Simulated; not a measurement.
# Al2H8Na2, PBE: a self-consistent calculation at fixed positions

Program: an electronic-structure code (development build), plane waves with its own PAW datasets. The cell matches entry 1533933 of the Crystallography Open Database, at 0.999 times its volume per atom.

## Input

Lengths are in Å, energies in eV and positions fractional. Keys for the starting density, mixing and convergence are left out.

```yaml
crystal:
  lattice:
    - [0.0, 4.987989, 0.0]
    - [4.987989, 0.0, 0.0]
    - [2.493994, 2.493994, -5.532769]
  atoms:
    - { symbol: Al, position: [0.875, 0.625, 0.75] }
    - { symbol: Al, position: [0.125, 0.375, 0.25] }
    - { symbol: H, position: [0.6526, 0.3104, 0.9116] }
    - { symbol: H, position: [0.8104, 0.4358, 0.4116] }
    - { symbol: H, position: [0.9358, 0.778, 0.9116] }
    - { symbol: H, position: [0.278, 0.1526, 0.4116] }
    - { symbol: H, position: [0.3474, 0.6896, 0.0884] }
    - { symbol: H, position: [0.1896, 0.5642, 0.5884] }
    - { symbol: H, position: [0.0642, 0.222, 0.0884] }
    - { symbol: H, position: [0.722, 0.8474, 0.5884] }
    - { symbol: Na, position: [0.375, 0.125, 0.75] }
    - { symbol: Na, position: [0.625, 0.875, 0.25] }
kpoints:
  mp_grid: { grid: [4, 4, 3], shift: [0.5, 0.5, 0.5] }
magnetization:
  spin_polarized: false
scf:
  occupations: { method: fermi_dirac }
  lower_state_search: "off"
hamiltonian:
  pseudopotentials: { kind: paw }
  xc: pbe
basis:
  ecutwfc: 420
```

## Result

- Free energy: -4176.4500 eV per cell, -348.0375 eV per atom (its zero depends on the PAW datasets)
- Energy extrapolated to zero smearing: -4176.4500 eV per cell
- Valence electrons: 32
- k-points at the start of the run: 24
- Spin: not polarised

Electrons near each atom are the smooth valence density's integral over a sphere (radii in Å: Al 1.40, H 0.66, Na 1.40). The spheres may overlap, only waves up to 11 Å⁻¹ are summed, and the values aren't ionic charges.

| Atom | Electrons |
|---|---|
| Al 1 | 2.48 |
| Al 2 | 2.48 |
| H 3 | 0.70 |
| H 4 | 0.70 |
| H 5 | 0.70 |
| H 6 | 0.70 |
| H 7 | 0.70 |
| H 8 | 0.70 |
| H 9 | 0.70 |
| H 10 | 0.70 |
| Na 11 | 8.22 |
| Na 12 | 8.22 |

Long-wave Fourier components of the smooth valence density, as its integral over the cell times exp(-iG·r), in electrons:

| h k l | d, Å | Re | Im |
|---|---|---|---|
| 0 1 0 | 4.547 | 7.73 | 0.00 |
| 0 1 1 | 4.547 | 7.73 | 0.00 |
| 1 0 0 | 4.547 | -7.73 | 0.00 |
| 1 0 1 | 4.547 | 7.73 | 0.00 |
| 1 1 0 | 2.974 | -14.3 | 0.00 |
| 1 1 2 | 2.974 | 14.3 | 0.00 |
| 1 -1 1 | 2.974 | 14.3 | 0.00 |
| 1 -1 -1 | 2.974 | -14.3 | 0.00 |
| 0 1 2 | 2.966 | -7.48 | 0.00 |
| 0 1 -1 | 2.966 | -7.48 | 0.00 |
| 1 0 2 | 2.966 | 7.48 | 0.00 |
| 1 0 -1 | 2.966 | -7.48 | 0.00 |
| 0 0 2 | 2.766 | -11.1 | 0.00 |
| 0 2 1 | 2.494 | 9.46 | 0.00 |

This state isn't known to be the ground state.
